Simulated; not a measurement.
# Sm3Pd3Ag3, r2SCAN: a self-consistent calculation at fixed positions

Program: an electronic-structure code (development build), plane waves with its own PAW datasets. The cell is a known structure type with other elements put in, at an estimated volume. It was generated, and needn't be a real material.

## Input

Lengths are in Å, energies in eV and positions fractional. Keys for the starting density, mixing and convergence are left out.

```yaml
crystal:
  lattice:
    - [7.414562, 0.0, 0.0]
    - [-3.707281, 6.4212, 0.0]
    - [0.0, 0.0, 3.658244]
  atoms:
    - { symbol: Sm, position: [0.585, 0.0, 0.5] }
    - { symbol: Sm, position: [0.415, 0.415, 0.5] }
    - { symbol: Sm, position: [0.0, 0.585, 0.5] }
    - { symbol: Pd, position: [0.0, 0.0, 0.5] }
    - { symbol: Ag, position: [0.245, 0.0, 0.0] }
    - { symbol: Ag, position: [0.755, 0.755, 0.0] }
    - { symbol: Ag, position: [0.0, 0.245, 0.0] }
    - { symbol: Pd, position: [0.3333, 0.6667, 0.0] }
    - { symbol: Pd, position: [0.6667, 0.3333, 0.0] }
kpoints:
  mp_grid: { grid: [3, 3, 5], shift: [0.0, 0.0, 0.0] }
magnetization:
  spin_polarized: false
scf:
  occupations: { method: fermi_dirac, width: 0.0248 }
hamiltonian:
  pseudopotentials: { kind: paw }
  xc: r2scan
basis:
  ecutwfc: 500
```

## Result

- Free energy: -68532.2858 eV per cell, -7614.6984 eV per atom (its zero depends on the PAW datasets)
- Energy extrapolated to zero smearing: -68532.2623 eV per cell
- Valence electrons: 159
- k-points at the start of the run: 23 (the crystal's symmetry wasn't imposed)
- Spin: not polarised

Electrons near each atom are the smooth valence density's integral over a sphere (radii in Å: Sm 1.40, Pd 1.40, Ag 1.40). The spheres may overlap, only waves up to 11 Å⁻¹ are summed, and the values aren't ionic charges.

| Atom | Electrons |
|---|---|
| Sm 1 | 13.80 |
| Sm 2 | 13.80 |
| Sm 3 | 13.80 |
| Pd 4 | 17.62 |
| Ag 5 | 18.30 |
| Ag 6 | 18.30 |
| Ag 7 | 18.30 |
| Pd 8 | 17.52 |
| Pd 9 | 17.52 |

Long-wave Fourier components of the smooth valence density, as its integral over the cell times exp(-iG·r), in electrons:

| h k l | d, Å | Re | Im |
|---|---|---|---|
| 0 1 0 | 6.421 | 8.50 | 0.00 |
| 1 0 0 | 6.421 | 8.50 | 0.00 |
| 1 -1 0 | 6.421 | 8.49 | 0.00 |
| 1 1 0 | 3.707 | 14.1 | -8.33 |
| 1 -2 0 | 3.707 | 14.1 | -8.33 |
| 2 -1 0 | 3.707 | 14.1 | 8.33 |
| 0 0 1 | 3.658 | 25.6 | 0.00 |
| 0 2 0 | 3.211 | 4.95 | 0.00 |
| 2 0 0 | 3.211 | 4.96 | 0.00 |
| 2 -2 0 | 3.211 | 4.98 | 0.00 |
| 0 1 1 | 3.179 | -3.91 | 0.00 |
| 0 1 -1 | 3.179 | -3.91 | 0.00 |
| 1 0 1 | 3.179 | -3.91 | 0.00 |
| 1 0 -1 | 3.179 | -3.92 | 0.00 |

This state isn't known to be the ground state.
